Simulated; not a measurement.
# F2Cd2Y, HSE06 with spin-orbit coupling: a self-consistent calculation at fixed positions

Program: an electronic-structure code (development build), plane waves with its own PAW datasets. The cell is a known structure type with other elements put in, at an estimated volume. It was generated, and needn't be a real material.

## Input

Lengths are in Å, energies in eV and positions fractional. Keys for the starting density, mixing and convergence are left out.

```yaml
crystal:
  lattice:
    - [4.141882, 0.0, 0.0]
    - [-2.070941, 3.586977, 0.0]
    - [0.0, 0.0, 6.776424]
  atoms:
    - { symbol: F, position: [0.3333, 0.6667, 0.2382] }
    - { symbol: F, position: [0.6667, 0.3333, 0.7618] }
    - { symbol: Cd, position: [0.3333, 0.6667, 0.6331] }
    - { symbol: Cd, position: [0.6667, 0.3333, 0.3669] }
    - { symbol: "Y", position: [0.0, 0.0, 0.0] }
kpoints:
  mp_grid: { grid: [3, 3, 2], shift: [0, 0, 0] }
magnetization:
  noncollinear: true
  spin_orbit: true
scf:
  occupations: { method: gaussian, width: 0.0288 }
hamiltonian:
  pseudopotentials: { kind: paw_fr }
  xc: hse06
basis:
  ecutwfc: 420
```

## Result

The hybrid ran on the mesh above. Its free energy and density were then corrected to a 5×5×3 mesh, by adding the change that a PBE run showed between the two meshes.

- Free energy: -21980.6411 eV per cell, -4396.1282 eV per atom (its zero depends on the PAW datasets)
- Valence electrons: 65
- k-points at the start of the run: 8
- Spin: spinor wavefunctions, with every site's spin moment under 0.01 μB

Electrons near each atom are the smooth valence density's integral over a sphere (radii in Å: F 0.96, Cd 1.40, Y 1.40). The spheres may overlap, only waves up to 11 Å⁻¹ are summed, and the values aren't ionic charges.

| Atom | Electrons |
|---|---|
| F 1 | 6.69 |
| F 2 | 6.69 |
| Cd 3 | 18.67 |
| Cd 4 | 18.67 |
| Y 5 | 8.56 |

Long-wave Fourier components of the smooth valence density, as its integral over the cell times exp(-iG·r), in electrons:

| h k l | d, Å | Re | Im |
|---|---|---|---|
| 0 0 1 | 6.776 | -14.5 | 0.00 |
| 0 1 0 | 3.587 | -14.8 | 0.00 |
| 1 0 0 | 3.587 | -14.8 | 0.00 |
| 1 -1 0 | 3.587 | -14.8 | 0.00 |
| 0 0 2 | 3.388 | -8.66 | 0.00 |
| 1 0 1 | 3.170 | 22.6 | 0.00 |
| 1 0 -1 | 3.170 | 6.05 | 0.00 |
| 0 1 1 | 3.170 | 6.05 | 0.00 |
| 0 1 -1 | 3.170 | 22.6 | 0.00 |
| 1 -1 1 | 3.170 | 6.06 | 0.00 |
| 1 -1 -1 | 3.170 | 22.6 | 0.00 |
| 1 0 2 | 2.463 | -11.0 | 0.00 |
| 1 0 -2 | 2.463 | 31.2 | 0.00 |
| 0 1 2 | 2.463 | 31.2 | 0.00 |

This state isn't known to be the ground state.
